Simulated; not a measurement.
# C3NH5, r2SCAN: a self-consistent calculation at fixed positions

Program: an electronic-structure code (development build), plane waves with its own PAW datasets. The system is an isolated atom, molecule or cluster in a periodic box.

## Input

Lengths are in Å, energies in eV and positions fractional. Keys for the starting density, mixing and convergence are left out.

```yaml
crystal:
  lattice:
    - [11.449314, 0.0, 0.0]
    - [0.0, 11.179409, 0.0]
    - [0.0, 0.0, 11.191943]
  atoms:
    - { symbol: C, position: [0.556806059, 0.394928179, 0.445472104], spin: 1.0 }
    - { symbol: C, position: [0.458675721, 0.368554058, 0.524758835], spin: 1.0 }
    - { symbol: "N", position: [0.398122407, 0.453553341, 0.582369397] }
    - { symbol: C, position: [0.437494769, 0.58164746, 0.567716333] }
    - { symbol: H, position: [0.633856252, 0.422716384, 0.492575396] }
    - { symbol: H, position: [0.533209969, 0.467345323, 0.383090679] }
    - { symbol: H, position: [0.523115832, 0.604576235, 0.60253732] }
    - { symbol: H, position: [0.434992162, 0.606253395, 0.477561648] }
    - { symbol: H, position: [0.366143748, 0.631445942, 0.616909321] }
kpoints:
  mp_grid: { grid: [1, 1, 1], shift: [0.0, 0.0, 0.0] }
magnetization:
  spin_polarized: true
scf:
  occupations: { method: fermi_dirac, width: 0.044 }
hamiltonian:
  pseudopotentials: { kind: paw }
  xc: r2scan
basis:
  ecutwfc: 500
```

## Result

- Free energy: -1215.2127 eV per cell, -135.0236 eV per atom (its zero depends on the PAW datasets)
- Energy extrapolated to zero smearing: -1215.2127 eV per cell
- Valence electrons: 22
- k-points at the start of the run: 1
- Spin: collinear
- Total spin moment of the cell: about 0.0 μB

Electrons near each atom are the smooth valence density's integral over a sphere (radii in Å: C 1.06, N 1.02, H 0.66). The spheres may overlap, only waves up to 11 Å⁻¹ are summed, and the values aren't ionic charges. The spin moments are the program's own, from other spheres that don't overlap.

| Atom | Electrons | Spin moment, μB |
|---|---|---|
| C 1 | 4.31 | -0.14 |
| C 2 | 4.28 | 0.27 |
| N 3 | 5.21 | -0.04 |
| C 4 | 4.62 | 0.02 |
| H 5 | 0.88 | 0.01 |
| H 6 | 0.85 | 0.01 |
| H 7 | 0.88 | 0.00 |
| H 8 | 0.94 | 0.00 |
| H 9 | 0.84 | 0.00 |

Long-wave Fourier components of the smooth valence density, as its integral over the cell times exp(-iG·r), in electrons:

| h k l | d, Å | Re | Im |
|---|---|---|---|
| 1 0 0 | 11.449 | -18.8 | -4.21 |
| 0 0 1 | 11.192 | -19.2 | 3.79 |
| 0 1 0 | 11.179 | -17.6 | -3.58 |
| 1 0 1 | 8.003 | 19.6 | 0.56 |
| 1 0 -1 | 8.003 | 13.3 | 6.44 |
| 1 1 0 | 7.999 | 15.9 | 6.69 |
| 1 -1 0 | 7.999 | 14.0 | 0.40 |
| 0 1 1 | 7.910 | 14.1 | 0.25 |
| 0 1 -1 | 7.910 | 16.5 | 6.61 |
| 1 1 1 | 6.508 | -15.4 | -3.81 |
| 1 1 -1 | 6.508 | -12.3 | -8.09 |
| 1 -1 1 | 6.508 | -16.0 | 2.85 |
| 1 -1 -1 | 6.508 | -8.47 | -2.72 |
| 2 0 0 | 5.725 | 11.2 | 6.27 |

This state isn't known to be the ground state.
